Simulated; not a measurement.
# Ge4Cu2Fe4, r2SCAN: a self-consistent calculation at fixed positions

Program: an electronic-structure code (development build), plane waves with its own PAW datasets. The cell is strained, with displaced atoms. It was generated, and needn't be a real material.

## Input

Lengths are in Å, energies in eV and positions fractional. Keys for the starting density, mixing and convergence are left out.

```yaml
crystal:
  lattice:
    - [5.047214, 0.112947, -0.102634]
    - [0.090077, 4.058083, -0.108815]
    - [-0.139725, -0.185753, 6.635801]
  atoms:
    - { symbol: Ge, position: [0.202525, 0.486827, 0.809447] }
    - { symbol: Ge, position: [0.775376, 0.484122, 0.209278] }
    - { symbol: Cu, position: [0.986037, 0.002766, 0.974633] }
    - { symbol: Cu, position: [0.478645, 0.018351, 0.018] }
    - { symbol: Fe, position: [0.272381, 0.495541, 0.145272] }
    - { symbol: Fe, position: [0.715097, 0.479532, 0.83261] }
    - { symbol: Fe, position: [0.994525, 0.527588, 0.485121] }
    - { symbol: Fe, position: [0.486804, 0.529002, 0.509165] }
    - { symbol: Ge, position: [0.253882, 0.964697, 0.382318] }
    - { symbol: Ge, position: [0.753263, 0.011519, 0.626125] }
kpoints:
  mp_grid: { grid: [4, 5, 3], shift: [0.5, 0.0, 0.5] }
magnetization:
  spin_polarized: false
scf:
  occupations: { method: fermi_dirac }
  lower_state_search: "off"
hamiltonian:
  pseudopotentials: { kind: paw }
  xc: r2scan
basis:
  ecutwfc: 500
```

## Result

- Free energy: -48414.2597 eV per cell, -4841.4260 eV per atom (its zero depends on the PAW datasets)
- Energy extrapolated to zero smearing: -48414.0893 eV per cell
- Valence electrons: 158
- k-points at the start of the run: 30
- Spin: not polarised

Electrons near each atom are the smooth valence density's integral over a sphere (radii in Å: Ge 1.40, Cu 1.40, Fe 1.40). The spheres may overlap, only waves up to 11 Å⁻¹ are summed, and the values aren't ionic charges.

| Atom | Electrons |
|---|---|
| Ge 1 | 13.30 |
| Ge 2 | 13.30 |
| Cu 3 | 18.79 |
| Cu 4 | 18.72 |
| Fe 5 | 16.11 |
| Fe 6 | 16.08 |
| Fe 7 | 16.37 |
| Fe 8 | 16.19 |
| Ge 9 | 13.18 |
| Ge 10 | 13.19 |

Long-wave Fourier components of the smooth valence density, as its integral over the cell times exp(-iG·r), in electrons:

| h k l | d, Å | Re | Im |
|---|---|---|---|
| 0 0 1 | 6.625 | 11.7 | 1.45 |
| 1 0 0 | 5.040 | 0.46 | -1.30 |
| 1 0 -1 | 4.090 | 15.9 | -5.50 |
| 0 1 0 | 4.051 | -20.2 | 0.12 |
| 1 0 1 | 3.937 | -17.5 | 0.60 |
| 0 1 -1 | 3.541 | 17.2 | -10.5 |
| 0 1 1 | 3.377 | 22.7 | -7.91 |
| 0 0 2 | 3.312 | 28.5 | 2.86 |
| 1 1 0 | 3.226 | 4.03 | 1.35 |
| 1 -1 0 | 3.093 | -4.39 | -1.18 |
| 1 1 -1 | 2.981 | 11.5 | -1.64 |
| 1 1 1 | 2.826 | -13.0 | 7.47 |
| 1 -1 1 | 2.821 | -10.0 | 6.21 |
| 1 0 -2 | 2.820 | -10.2 | -17.6 |

This state isn't known to be the ground state.
